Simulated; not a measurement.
# RbNbO3, r2SCAN: a self-consistent calculation at fixed positions

Program: an electronic-structure code (development build), plane waves with its own PAW datasets. The cell is a slab in vacuum. It was generated, and needn't be a real material.

## Input

Lengths are in Å, energies in eV and positions fractional. Keys for the starting density, mixing and convergence are left out.

```yaml
crystal:
  lattice:
    - [4.010632, 0.0, 0.0]
    - [-0.012225, 3.987133, 0.0]
    - [0.0, 0.0, 19.55469768]
  atoms:
    - { symbol: Rb, position: [0.999896, 0.048203, 0.56532184] }
    - { symbol: Nb, position: [0.497079, 0.551775, 0.44482747] }
    - { symbol: O, position: [0.464841, 0.524115, 0.53706828] }
    - { symbol: O, position: [0.525552, 0.037362, 0.44226047] }
    - { symbol: O, position: [0.950329, 0.482666, 0.43467816] }
kpoints:
  mp_grid: { grid: [5, 5, 1], shift: [0.0, 0.0, 0.0] }
magnetization:
  spin_polarized: false
scf:
  occupations: { method: cold, width: 0.0435 }
  lower_state_search: "off"
hamiltonian:
  pseudopotentials: { kind: paw }
  xc: r2scan
efield:
  axis: 3
  dipole_correction: true
basis:
  ecutwfc: 500
```

## Result

- Free energy: -9551.4850 eV per cell, -1910.2970 eV per atom (its zero depends on the PAW datasets)
- Energy extrapolated to zero smearing: -9551.4850 eV per cell
- Valence electrons: 40
- k-points at the start of the run: 13
- Spin: not polarised

Electrons near each atom are the smooth valence density's integral over a sphere (radii in Å: Rb 1.40, Nb 1.40, O 0.95). The spheres may overlap, only waves up to 11 Å⁻¹ are summed, and the values aren't ionic charges.

| Atom | Electrons |
|---|---|
| Rb 1 | 7.48 |
| Nb 2 | 12.12 |
| O 3 | 5.75 |
| O 4 | 5.76 |
| O 5 | 5.76 |

Long-wave Fourier components of the smooth valence density, as its integral over the cell times exp(-iG·r), in electrons:

| h k l | d, Å | Re | Im |
|---|---|---|---|
| 0 0 1 | 19.555 | -37.0 | -4.01 |
| 0 0 2 | 9.777 | 28.7 | 7.26 |
| 0 0 3 | 6.518 | -17.1 | -9.18 |
| 0 0 4 | 4.889 | 4.93 | 9.47 |
| 1 0 0 | 4.011 | -8.07 | 1.21 |
| 0 1 0 | 3.987 | -7.82 | 0.02 |
| 1 0 1 | 3.929 | 9.13 | 2.54 |
| 1 0 -1 | 3.929 | 6.76 | -4.62 |
| 0 0 5 | 3.911 | 5.58 | -8.19 |
| 0 1 1 | 3.907 | 8.21 | 3.60 |
| 0 1 -1 | 3.907 | 6.83 | -3.83 |
| 1 0 2 | 3.711 | -9.66 | -5.76 |
| 1 0 -2 | 3.711 | -5.36 | 6.91 |
| 0 1 2 | 3.692 | -7.84 | -6.10 |

This state isn't known to be the ground state.
